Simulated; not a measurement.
# N2O6Na2, a composed functional: a self-consistent calculation at fixed positions

Program: an electronic-structure code (development build), plane waves with its own PAW datasets. The cell matches entry 8103615 of the Crystallography Open Database, at 0.973 times its volume per atom.

## Input

Lengths are in Å, energies in eV and positions fractional. Keys for the starting density, mixing and convergence are left out.

```yaml
crystal:
  lattice:
    - [2.509766, 4.34704, 0.0]
    - [-2.509766, 4.34704, 0.0]
    - [-2.509766, 1.44901, 5.475525]
  atoms:
    - { symbol: "N", position: [0.25, 0.5, 0.75] }
    - { symbol: "N", position: [0.75, 0.5, 0.25] }
    - { symbol: O, position: [0.49801, 0.25199, 0.75] }
    - { symbol: O, position: [0.25, 0.74801, 0.75] }
    - { symbol: O, position: [0.00199, 0.5, 0.75] }
    - { symbol: O, position: [0.50199, 0.74801, 0.25] }
    - { symbol: O, position: [0.75, 0.25199, 0.25] }
    - { symbol: O, position: [0.99801, 0.5, 0.25] }
    - { symbol: Na, position: [0.0, 0.0, 0.0] }
    - { symbol: Na, position: [0.5, 0.0, 0.5] }
kpoints:
  mp_grid: { grid: [3, 3, 2], shift: [0, 0, 0] }
magnetization:
  spin_polarized: false
scf:
  occupations: { method: fermi_dirac, width: 0.0404 }
hamiltonian:
  pseudopotentials: { kind: paw }
  xc: { exchange: pbe, correlation: pbe, exx: { coeff: 0.359 } }
basis:
  ecutwfc: 420
```

## Result

The hybrid ran on the mesh above. Its free energy and density were then corrected to a 4×5×4 mesh, by adding the change that a PBE run showed between the two meshes.

- Free energy: -7138.6797 eV per cell, -713.8680 eV per atom (its zero depends on the PAW datasets)
- Valence electrons: 64
- k-points at the start of the run: 8
- Spin: not polarised

Electrons near each atom are the smooth valence density's integral over a sphere (radii in Å: N 1.02, O 0.95, Na 1.40). The spheres may overlap, only waves up to 11 Å⁻¹ are summed, and the values aren't ionic charges.

| Atom | Electrons |
|---|---|
| N 1 | 6.80 |
| N 2 | 6.80 |
| O 3 | 6.05 |
| O 4 | 6.05 |
| O 5 | 6.05 |
| O 6 | 6.05 |
| O 7 | 6.05 |
| O 8 | 6.05 |
| Na 9 | 8.39 |
| Na 10 | 8.39 |

Long-wave Fourier components of the smooth valence density, as its integral over the cell times exp(-iG·r), in electrons:

| h k l | d, Å | Re | Im |
|---|---|---|---|
| 0 1 0 | 3.842 | -2.55 | 0.00 |
| 1 0 -1 | 3.842 | -2.55 | 0.00 |
| 1 1 1 | 3.842 | -2.55 | 0.00 |
| 0 1 2 | 2.985 | 28.1 | 0.00 |
| 1 0 1 | 2.985 | 28.1 | 0.00 |
| 1 1 -1 | 2.985 | 28.1 | 0.00 |
| 0 0 2 | 2.738 | -17.6 | 0.00 |
| 1 2 1 | 2.510 | 9.38 | 0.00 |
| 2 1 0 | 2.510 | 9.38 | 0.00 |
| 1 -1 -1 | 2.510 | 9.38 | 0.00 |
| 1 2 0 | 2.281 | 13.9 | 0.00 |
| 1 2 2 | 2.281 | -13.9 | 0.00 |
| 1 -1 0 | 2.281 | -13.9 | 0.00 |
| 1 -1 -2 | 2.281 | 13.9 | 0.00 |

This state isn't known to be the ground state.
